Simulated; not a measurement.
# NiHoN2, PBE: a self-consistent calculation at fixed positions

Program: an electronic-structure code (development build), plane waves with its own PAW datasets. The cell is a known structure type with other elements put in, then strained and with its atoms displaced. It was generated, and needn't be a real material.

## Input

Lengths are in Å, energies in eV and positions fractional. Keys for the starting density, mixing and convergence are left out.

```yaml
crystal:
  lattice:
    - [-3.452398, 0.006879, 0.041355]
    - [-0.030857, -2.20479, 3.000904]
    - [-0.039599, 2.239915, 3.027104]
  atoms:
    - { symbol: Ni, position: [0.515533, 0.631262, 0.624797], spin: 2, spin_axis: [-0.01052, 0.59479, 0.80382] }
    - { symbol: Ho, position: [0.027884, 0.01134, 0.98298], spin: -4, spin_axis: [-0.01052, 0.59479, 0.80382] }
    - { symbol: "N", position: [0.468892, 0.149027, 0.4545] }
    - { symbol: "N", position: [0.513064, 0.451067, 0.167373] }
kpoints:
  mp_grid: { grid: [5, 5, 5], shift: [0.0, 0.0, 0.0] }
magnetization:
  noncollinear: true
  spin_orbit: false
scf:
  occupations: { method: fermi_dirac }
hamiltonian:
  pseudopotentials: { kind: paw }
  xc: pbe
basis:
  ecutwfc: 420
```

## Result

- Free energy: -17927.8722 eV per cell, -4481.9681 eV per atom (its zero depends on the PAW datasets)
- Energy extrapolated to zero smearing: -17927.8156 eV per cell
- Valence electrons: 49
- k-points at the start of the run: 63
- Spin: spinor wavefunctions
- Total spin moment of the cell: about (0.0, -2.0, -2.7) μB

Electrons near each atom are the smooth valence density's integral over a sphere (radii in Å: Ni 1.38, Ho 1.40, N 1.02). The spheres may overlap, only waves up to 11 Å⁻¹ are summed, and the values aren't ionic charges. The spin moments are the program's own, under a smooth weight round each atom that overlaps its neighbours', so an atom can show some of a neighbour's spin and they needn't add up to the total.

| Atom | Electrons | Spin moment (x, y, z), μB |
|---|---|---|
| Ni 1 | 18.43 | 0.00, 0.05, 0.07 |
| Ho 2 | 19.05 | 0.04, -2.01, -2.72 |
| N 3 | 5.38 | 0.00, 0.01, 0.01 |
| N 4 | 5.33 | 0.00, 0.01, 0.01 |

Long-wave Fourier components of the smooth valence density, as its integral over the cell times exp(-iG·r), in electrons:

| h k l | d, Å | Re | Im |
|---|---|---|---|
| 0 0 1 | 3.597 | 2.89 | 7.77 |
| 0 1 0 | 3.557 | 3.71 | 5.65 |
| 1 0 0 | 3.452 | -6.95 | -1.61 |
| 0 1 1 | 3.013 | 7.92 | -8.91 |
| 1 0 1 | 2.512 | 21.0 | -6.52 |
| 1 1 0 | 2.491 | 19.4 | -10.3 |
| 1 0 -1 | 2.469 | 21.8 | 2.08 |
| 1 -1 0 | 2.464 | 22.1 | 3.39 |
| 1 1 1 | 2.297 | 16.3 | 7.06 |
| 1 -1 -1 | 2.244 | 13.2 | -10.3 |
| 0 1 -1 | 2.222 | 20.1 | -2.46 |
| 1 -1 1 | 1.872 | -0.61 | 0.59 |
| 1 1 -1 | 1.865 | -0.01 | -1.37 |
| 0 1 2 | 1.839 | 17.5 | 8.89 |

This state isn't known to be the ground state. An open f shell has many self-consistent states, and a run often ends in a higher one.
